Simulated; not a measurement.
# O6F2Be4Si2, PBE: a self-consistent calculation at fixed positions

Program: an electronic-structure code (development build), plane waves with its own PAW datasets. The cell is a known structure type with other elements put in, at an estimated volume. It was generated, and needn't be a real material.

## Input

Lengths are in Å, energies in eV and positions fractional. Keys for the starting density, mixing and convergence are left out.

```yaml
crystal:
  lattice:
    - [4.048045, 2.337619, 0.0]
    - [4.048045, -2.337619, 0.0]
    - [2.690921, 0.0, -8.75787]
  atoms:
    - { symbol: O, position: [0.0608, 0.9392, 0.25] }
    - { symbol: O, position: [0.9392, 0.0608, 0.75] }
    - { symbol: F, position: [0.5, 0.0, 0.0] }
    - { symbol: F, position: [0.0, 0.5, 0.5] }
    - { symbol: Be, position: [0.4378, 0.9356, 0.1814] }
    - { symbol: Be, position: [0.0644, 0.5622, 0.3186] }
    - { symbol: Be, position: [0.5622, 0.0644, 0.8186] }
    - { symbol: Be, position: [0.9356, 0.4378, 0.6814] }
    - { symbol: Si, position: [0.7503, 0.2497, 0.25] }
    - { symbol: Si, position: [0.2497, 0.7503, 0.75] }
    - { symbol: O, position: [0.5602, 0.7486, 0.7522] }
    - { symbol: O, position: [0.2514, 0.4398, 0.7478] }
    - { symbol: O, position: [0.4398, 0.2514, 0.2478] }
    - { symbol: O, position: [0.7486, 0.5602, 0.2522] }
kpoints:
  mp_grid: { grid: [5, 5, 2], shift: [0.0, 0.0, 0.5] }
magnetization:
  spin_polarized: false
scf:
  occupations: { method: fermi_dirac, width: 0.0247 }
  lower_state_search: "off"
hamiltonian:
  pseudopotentials: { kind: paw }
  xc: pbe
basis:
  ecutwfc: 420
```

## Result

- Free energy: -6671.1058 eV per cell, -476.5076 eV per atom (its zero depends on the PAW datasets)
- Energy extrapolated to zero smearing: -6671.1042 eV per cell
- Valence electrons: 66
- k-points at the start of the run: 15
- Spin: not polarised

Electrons near each atom are the smooth valence density's integral over a sphere (radii in Å: O 0.95, F 0.96, Be 1.31, Si 1.40). The spheres may overlap, only waves up to 11 Å⁻¹ are summed, and the values aren't ionic charges.

| Atom | Electrons |
|---|---|
| O 1 | 6.04 |
| O 2 | 6.04 |
| F 3 | 6.80 |
| F 4 | 6.80 |
| Be 5 | 3.75 |
| Be 6 | 3.75 |
| Be 7 | 3.75 |
| Be 8 | 3.75 |
| Si 9 | 8.93 |
| Si 10 | 8.93 |
| O 11 | 6.03 |
| O 12 | 6.03 |
| O 13 | 6.03 |
| O 14 | 6.03 |

Long-wave Fourier components of the smooth valence density, as its integral over the cell times exp(-iG·r), in electrons:

| h k l | d, Å | Re | Im |
|---|---|---|---|
| 0 0 2 | 4.379 | -25.3 | 0.00 |
| 0 1 0 | 4.002 | -0.12 | 0.00 |
| 1 0 0 | 4.002 | -0.12 | 0.00 |
| 1 1 0 | 3.869 | -8.03 | 0.00 |
| 0 1 1 | 3.869 | 8.46 | 0.00 |
| 1 0 1 | 3.869 | -8.46 | 0.00 |
| 0 1 -1 | 3.447 | 17.0 | 0.00 |
| 1 0 -1 | 3.447 | -17.0 | 0.00 |
| 1 1 2 | 3.445 | -16.7 | 0.00 |
| 0 1 2 | 3.206 | -0.25 | 0.00 |
| 1 0 2 | 3.206 | -0.25 | 0.00 |
| 0 1 -2 | 2.753 | 0.40 | 0.00 |
| 1 0 -2 | 2.753 | 0.40 | 0.00 |
| 1 1 -2 | 2.551 | -12.8 | 0.00 |

This state isn't known to be the ground state.
